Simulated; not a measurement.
# Y2Ru4Ge4, PBE: a self-consistent calculation at fixed positions

Program: an electronic-structure code (development build), plane waves with its own PAW datasets. The cell is a slab in vacuum. It was generated, and needn't be a real material.

## Input

Lengths are in Å, energies in eV and positions fractional. Keys for the starting density, mixing and convergence are left out.

```yaml
crystal:
  lattice:
    - [4.193095, 0.0, 0.0]
    - [-0.013718, 4.174624, 0.0]
    - [0.0, 0.0, 21.195963]
  atoms:
    - { symbol: "Y", position: [0.128665, 0.072142, 0.02662] }
    - { symbol: "Y", position: [0.526489, 0.593776, 0.260018] }
    - { symbol: Ru, position: [0.088882, 0.576824, 0.141522] }
    - { symbol: Ru, position: [0.544591, 0.034056, 0.382884] }
    - { symbol: Ru, position: [0.573765, 0.057638, 0.144105] }
    - { symbol: Ru, position: [0.060848, 0.606507, 0.382129] }
    - { symbol: Ge, position: [0.502711, 0.53453, 0.083407] }
    - { symbol: Ge, position: [0.070478, 0.097364, 0.326618] }
    - { symbol: Ge, position: [0.073965, 0.085431, 0.199183] }
    - { symbol: Ge, position: [0.537397, 0.577715, 0.428793] }
kpoints:
  mp_grid: { grid: [4, 4, 1], shift: [0.0, 0.0, 0.0] }
magnetization:
  spin_polarized: true
  magnetic_field: 247.97
scf:
  occupations: { method: fermi_dirac }
hamiltonian:
  pseudopotentials: { kind: paw }
  xc: pbe
basis:
  ecutwfc: 420
```

## Result

- Free energy: -48392.9278 eV per cell, -4839.2928 eV per atom (its zero depends on the PAW datasets)
- Energy extrapolated to zero smearing: -48392.8142 eV per cell
- Valence electrons: 142
- k-points at the start of the run: 10
- Spin: collinear
- Total spin moment of the cell: about 0.2 μB

Electrons near each atom are the smooth valence density's integral over a sphere (radii in Å: Y 1.40, Ru 1.40, Ge 1.40). The spheres may overlap, only waves up to 11 Å⁻¹ are summed, and the values aren't ionic charges. The spin moments are the program's own, from other spheres that don't overlap.

| Atom | Electrons | Spin moment, μB |
|---|---|---|
| Y 1 | 8.79 | 0.02 |
| Y 2 | 8.80 | 0.01 |
| Ru 3 | 15.54 | 0.01 |
| Ru 4 | 15.56 | 0.02 |
| Ru 5 | 15.38 | 0.01 |
| Ru 6 | 15.50 | 0.02 |
| Ge 7 | 13.67 | 0.00 |
| Ge 8 | 13.54 | 0.00 |
| Ge 9 | 13.55 | 0.00 |
| Ge 10 | 13.78 | 0.00 |

Long-wave Fourier components of the smooth valence density, as its integral over the cell times exp(-iG·r), in electrons:

| h k l | d, Å | Re | Im |
|---|---|---|---|
| 0 0 1 | 21.196 | 3.68 | -97.0 |
| 0 0 2 | 10.598 | -7.78 | 0.31 |
| 0 0 3 | 7.065 | 0.37 | -47.8 |
| 0 0 4 | 5.299 | -45.9 | 10.9 |
| 0 0 5 | 4.239 | 18.9 | 18.7 |
| 1 0 0 | 4.193 | -5.21 | -13.3 |
| 0 1 0 | 4.175 | 1.27 | 2.69 |
| 1 0 1 | 4.113 | -5.52 | -7.70 |
| 1 0 -1 | 4.113 | 12.8 | -5.10 |
| 0 1 1 | 4.096 | 3.00 | -12.3 |
| 0 1 -1 | 4.096 | 2.93 | -2.46 |
| 1 0 2 | 3.899 | -17.1 | 3.83 |
| 1 0 -2 | 3.899 | -11.9 | 1.48 |
| 0 1 2 | 3.884 | -18.3 | 8.81 |

This state isn't known to be the ground state.
